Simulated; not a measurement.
# Ba4Mg8, r2SCAN: a self-consistent calculation at fixed positions

Program: an electronic-structure code (development build), plane waves with its own PAW datasets. The cell is a slab in vacuum. It was generated, and needn't be a real material.

## Input

Lengths are in Å, energies in eV and positions fractional. Keys for the starting density, mixing and convergence are left out.

```yaml
crystal:
  lattice:
    - [6.949134, 0.0, 0.0]
    - [-0.395669, 11.234338, 0.0]
    - [0.0, 0.0, 17.012128]
  atoms:
    - { symbol: Ba, position: [0.478636, 0.083405, 0.089962] }
    - { symbol: Ba, position: [0.009955, 0.569149, 0.185352] }
    - { symbol: Ba, position: [0.466884, 0.450664, 0.093834] }
    - { symbol: Ba, position: [0.040227, 0.956619, 0.217104] }
    - { symbol: Mg, position: [0.93119, 0.975991, 0.003186] }
    - { symbol: Mg, position: [0.520018, 0.513675, 0.274821] }
    - { symbol: Mg, position: [0.301262, 0.28943, 0.238904] }
    - { symbol: Mg, position: [0.705189, 0.768872, 0.058104] }
    - { symbol: Mg, position: [0.055306, 0.270414, 0.102417] }
    - { symbol: Mg, position: [0.209452, 0.73415, 0.047862] }
    - { symbol: Mg, position: [0.728448, 0.276271, 0.28876] }
    - { symbol: Mg, position: [0.47364, 0.766633, 0.213645] }
kpoints:
  mp_grid: { grid: [3, 2, 1], shift: [0.5, 0.5, 0.0] }
magnetization:
  spin_polarized: false
scf:
  occupations: { method: fermi_dirac }
  lower_state_search: "off"
hamiltonian:
  pseudopotentials: { kind: paw }
  xc: r2scan
basis:
  ecutwfc: 500
```

## Result

- Free energy: -39262.9369 eV per cell, -3271.9114 eV per atom (its zero depends on the PAW datasets)
- Energy extrapolated to zero smearing: -39262.7100 eV per cell
- Valence electrons: 120
- k-points at the start of the run: 3
- Spin: not polarised

Electrons near each atom are the smooth valence density's integral over a sphere (radii in Å: Ba 1.40, Mg 1.40). The spheres may overlap, only waves up to 11 Å⁻¹ are summed, and the values aren't ionic charges.

| Atom | Electrons |
|---|---|
| Ba 1 | 7.33 |
| Ba 2 | 7.36 |
| Ba 3 | 7.38 |
| Ba 4 | 7.30 |
| Mg 5 | 8.74 |
| Mg 6 | 8.84 |
| Mg 7 | 8.85 |
| Mg 8 | 8.75 |
| Mg 9 | 8.78 |
| Mg 10 | 8.73 |
| Mg 11 | 8.68 |
| Mg 12 | 8.75 |

Long-wave Fourier components of the smooth valence density, as its integral over the cell times exp(-iG·r), in electrons:

| h k l | d, Å | Re | Im |
|---|---|---|---|
| 0 0 1 | 17.012 | 57.2 | -79.8 |
| 0 1 0 | 11.234 | -4.45 | 1.60 |
| 0 1 1 | 9.375 | 2.59 | 23.9 |
| 0 1 -1 | 9.375 | 14.5 | -0.82 |
| 0 0 2 | 8.506 | -15.1 | -44.5 |
| 1 0 0 | 6.945 | -5.58 | -4.47 |
| 0 1 2 | 6.782 | 25.0 | 14.1 |
| 0 1 -2 | 6.782 | 11.4 | 14.5 |
| 1 0 1 | 6.430 | 1.37 | 5.90 |
| 1 0 -1 | 6.430 | 11.8 | -15.7 |
| 1 -1 0 | 6.003 | 17.6 | 7.14 |
| 1 1 0 | 5.816 | 13.6 | 2.00 |
| 0 0 3 | 5.671 | 4.05 | 0.48 |
| 1 -1 1 | 5.660 | 12.3 | -1.44 |

This state isn't known to be the ground state.
